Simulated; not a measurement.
# Ag2Fe2S4, r2SCAN +U: a self-consistent calculation at fixed positions

Program: an electronic-structure code (development build), plane waves with its own PAW datasets. The cell is strained, with displaced atoms. It was generated, and needn't be a real material.

## Input

Lengths are in Å, energies in eV and positions fractional. Keys for the starting density, mixing and convergence are left out.

```yaml
crystal:
  lattice:
    - [-0.008293, 5.21515, 0.00042]
    - [5.218797, -0.008293, -0.013833]
    - [2.619052, 2.603009, -5.233993]
  atoms:
    - { symbol: Ag, position: [0.031801, 0.990673, 0.983766] }
    - { symbol: Ag, position: [0.72577, 0.237787, 0.51581] }
    - { symbol: Fe, position: [0.477296, 0.475277, 0.005156] }
    - { symbol: Fe, position: [0.220759, 0.721528, 0.506616] }
    - { symbol: S, position: [0.38868, 0.416267, 0.735826] }
    - { symbol: S, position: [0.583226, 0.130581, 0.241562] }
    - { symbol: S, position: [0.861591, 0.848224, 0.750859] }
    - { symbol: S, position: [0.161064, 0.63805, 0.235719] }
kpoints:
  mp_grid: { grid: [4, 4, 4], shift: [0.5, 0.5, 0.5] }
magnetization:
  spin_polarized: true
scf:
  occupations: { method: fermi_dirac, width: 0.0698 }
hamiltonian:
  pseudopotentials: { kind: paw }
  xc: r2scan
  hubbard: { projectors: atomic, sites: [{ species: Fe, l: d, u_eff: 2.28 }] }
basis:
  ecutwfc: 500
```

## Result

- Free energy: -27802.0857 eV per cell, -3475.2607 eV per atom (its zero depends on the PAW datasets)
- Energy extrapolated to zero smearing: -27802.0856 eV per cell
- Valence electrons: 94
- k-points at the start of the run: 32
- Spin: collinear
- Total spin moment of the cell: about 0.0 μB

Electrons near each atom are the smooth valence density's integral over a sphere (radii in Å: Ag 1.40, Fe 1.40, S 1.32). The spheres may overlap, only waves up to 11 Å⁻¹ are summed, and the values aren't ionic charges. The spin moments are the program's own, from other spheres that don't overlap.

| Atom | Electrons | Spin moment, μB |
|---|---|---|
| Ag 1 | 18.41 | 0.00 |
| Ag 2 | 18.42 | 0.00 |
| Fe 3 | 16.14 | -3.21 |
| Fe 4 | 15.94 | 3.27 |
| S 5 | 5.89 | 0.00 |
| S 6 | 5.65 | -0.02 |
| S 7 | 5.69 | 0.00 |
| S 8 | 5.84 | 0.01 |

Long-wave Fourier components of the smooth valence density, as its integral over the cell times exp(-iG·r), in electrons:

| h k l | d, Å | Re | Im |
|---|---|---|---|
| 0 0 1 | 5.227 | 0.29 | 3.41 |
| 0 1 1 | 4.679 | 3.34 | 2.20 |
| 1 0 0 | 4.667 | 0.15 | -3.75 |
| 1 0 1 | 4.666 | -0.55 | -4.37 |
| 0 1 0 | 4.659 | 0.10 | -2.09 |
| 1 -1 0 | 3.695 | -0.30 | -5.19 |
| 1 1 1 | 3.683 | 0.32 | -2.83 |
| 1 -1 -1 | 3.023 | 47.1 | -12.1 |
| 1 1 2 | 3.016 | 47.9 | -3.46 |
| 1 -1 1 | 3.012 | 46.5 | 7.13 |
| 1 1 0 | 3.006 | 46.7 | 18.6 |
| 0 1 2 | 2.905 | -1.19 | 0.57 |
| 1 0 -1 | 2.898 | 2.79 | -7.26 |
| 1 0 2 | 2.897 | 3.60 | 1.42 |

This state isn't known to be the ground state.
